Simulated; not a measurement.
# Ti4Ru2B4, PBE: a self-consistent calculation at fixed positions

Program: an electronic-structure code (development build), plane waves with its own PAW datasets. The cell is disordered. It was generated, and needn't be a real material.

## Input

Lengths are in Å, energies in eV and positions fractional. Keys for the starting density, mixing and convergence are left out.

```yaml
crystal:
  lattice:
    - [5.144879, -0.12688, 0.326133]
    - [0.037063, 5.201814, 0.499597]
    - [0.180114, -0.251454, 4.289133]
  atoms:
    - { symbol: Ti, position: [0.756373, 0.840817, 0.430671] }
    - { symbol: Ti, position: [0.646019, 0.582633, 0.954413] }
    - { symbol: Ti, position: [0.784839, 0.342789, 0.448533] }
    - { symbol: Ti, position: [0.103969, 0.098789, 0.064768] }
    - { symbol: Ru, position: [0.301027, 0.255558, 0.535476] }
    - { symbol: Ru, position: [0.190378, 0.773425, 0.64999] }
    - { symbol: B, position: [0.07026, 0.683705, 0.120278] }
    - { symbol: B, position: [0.508047, 0.201259, 0.102667] }
    - { symbol: B, position: [0.506511, 0.961204, 0.838423] }
    - { symbol: B, position: [0.397426, 0.845828, 0.213405] }
kpoints:
  mp_grid: { grid: [4, 4, 4], shift: [0.0, 0.5, 0.0] }
magnetization:
  spin_polarized: false
scf:
  occupations: { method: fermi_dirac }
  lower_state_search: "off"
hamiltonian:
  pseudopotentials: { kind: paw }
  xc: pbe
basis:
  ecutwfc: 420
```

## Result

- Free energy: -22378.0157 eV per cell, -2237.8016 eV per atom (its zero depends on the PAW datasets)
- Energy extrapolated to zero smearing: -22377.9093 eV per cell
- Valence electrons: 92
- k-points at the start of the run: 32
- Spin: not polarised

Electrons near each atom are the smooth valence density's integral over a sphere (radii in Å: Ti 1.40, Ru 1.40, B 1.15). The spheres may overlap, only waves up to 11 Å⁻¹ are summed, and the values aren't ionic charges.

| Atom | Electrons |
|---|---|
| Ti 1 | 11.64 |
| Ti 2 | 11.47 |
| Ti 3 | 11.32 |
| Ti 4 | 11.69 |
| Ru 5 | 15.49 |
| Ru 6 | 15.65 |
| B 7 | 3.00 |
| B 8 | 3.27 |
| B 9 | 3.42 |
| B 10 | 3.42 |

Long-wave Fourier components of the smooth valence density, as its integral over the cell times exp(-iG·r), in electrons:

| h k l | d, Å | Re | Im |
|---|---|---|---|
| 0 1 0 | 5.222 | 4.19 | 1.54 |
| 1 0 0 | 5.127 | 0.68 | -5.72 |
| 0 0 1 | 4.273 | -14.4 | 1.89 |
| 1 -1 0 | 3.687 | 11.5 | -13.0 |
| 1 1 0 | 3.630 | 0.79 | -9.82 |
| 1 0 1 | 3.470 | 9.98 | -0.30 |
| 0 1 1 | 3.372 | -7.45 | 1.20 |
| 0 1 -1 | 3.245 | 7.25 | 7.19 |
| 1 0 -1 | 3.122 | -11.5 | 4.03 |
| 1 1 1 | 2.918 | 3.20 | -10.1 |
| 1 -1 1 | 2.862 | 11.8 | -4.76 |
| 1 -1 -1 | 2.726 | 3.01 | 4.95 |
| 1 1 -1 | 2.636 | 7.53 | -17.9 |
| 0 2 0 | 2.611 | -17.4 | 3.29 |

This state isn't known to be the ground state.
